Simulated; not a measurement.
# Be4Ge4, PBEsol: a self-consistent calculation at fixed positions

Program: an electronic-structure code (development build), plane waves with its own PAW datasets. The cell is a known structure type with other elements put in, then strained and with its atoms displaced. It was generated, and needn't be a real material.

## Input

Lengths are in Å, energies in eV and positions fractional. Keys for the starting density, mixing and convergence are left out.

```yaml
crystal:
  lattice:
    - [4.420314, -0.041519, -0.007714]
    - [-0.041519, 4.620183, -0.052582]
    - [-0.007714, -0.052582, 4.596556]
  atoms:
    - { symbol: Be, position: [0.166394, 0.152019, 0.138793] }
    - { symbol: Be, position: [0.41156, 0.858732, 0.647662] }
    - { symbol: Be, position: [0.652957, 0.403965, 0.868111] }
    - { symbol: Be, position: [0.864738, 0.635645, 0.358532] }
    - { symbol: Ge, position: [0.876311, 0.869562, 0.847162] }
    - { symbol: Ge, position: [0.64218, 0.158917, 0.358048] }
    - { symbol: Ge, position: [0.30082, 0.615096, 0.179214] }
    - { symbol: Ge, position: [0.13593, 0.348542, 0.677189] }
kpoints:
  mp_grid: { grid: [4, 4, 4], shift: [0.0, 0.0, 0.0] }
magnetization:
  spin_polarized: false
scf:
  occupations: { method: fermi_dirac }
  lower_state_search: "off"
hamiltonian:
  pseudopotentials: { kind: paw }
  xc: pbesol
basis:
  ecutwfc: 420
```

## Result

- Free energy: -17370.3731 eV per cell, -2171.2966 eV per atom (its zero depends on the PAW datasets)
- Energy extrapolated to zero smearing: -17370.3169 eV per cell
- Valence electrons: 64
- k-points at the start of the run: 36
- Spin: not polarised

Electrons near each atom are the smooth valence density's integral over a sphere (radii in Å: Be 1.31, Ge 1.40). The spheres may overlap, only waves up to 11 Å⁻¹ are summed, and the values aren't ionic charges.

| Atom | Electrons |
|---|---|
| Be 1 | 2.25 |
| Be 2 | 2.10 |
| Be 3 | 2.08 |
| Be 4 | 2.20 |
| Ge 5 | 13.34 |
| Ge 6 | 13.26 |
| Ge 7 | 13.40 |
| Ge 8 | 13.31 |

Long-wave Fourier components of the smooth valence density, as its integral over the cell times exp(-iG·r), in electrons:

| h k l | d, Å | Re | Im |
|---|---|---|---|
| 0 1 0 | 4.619 | -1.58 | -2.90 |
| 0 0 1 | 4.596 | -0.66 | 0.37 |
| 1 0 0 | 4.420 | 4.65 | -2.37 |
| 0 1 -1 | 3.296 | -0.84 | 11.9 |
| 1 -1 0 | 3.223 | -1.46 | 16.4 |
| 0 1 1 | 3.221 | 0.32 | 17.7 |
| 1 0 -1 | 3.192 | 5.55 | -19.9 |
| 1 0 1 | 3.180 | 2.10 | 16.4 |
| 1 1 0 | 3.164 | 1.11 | 22.0 |
| 1 -1 1 | 2.655 | 7.85 | 18.8 |
| 1 1 -1 | 2.629 | 1.44 | 18.7 |
| 1 -1 -1 | 2.623 | 9.67 | -18.7 |
| 1 1 1 | 2.584 | 9.85 | -14.6 |
| 0 2 0 | 2.309 | -5.57 | 0.33 |

This state isn't known to be the ground state.
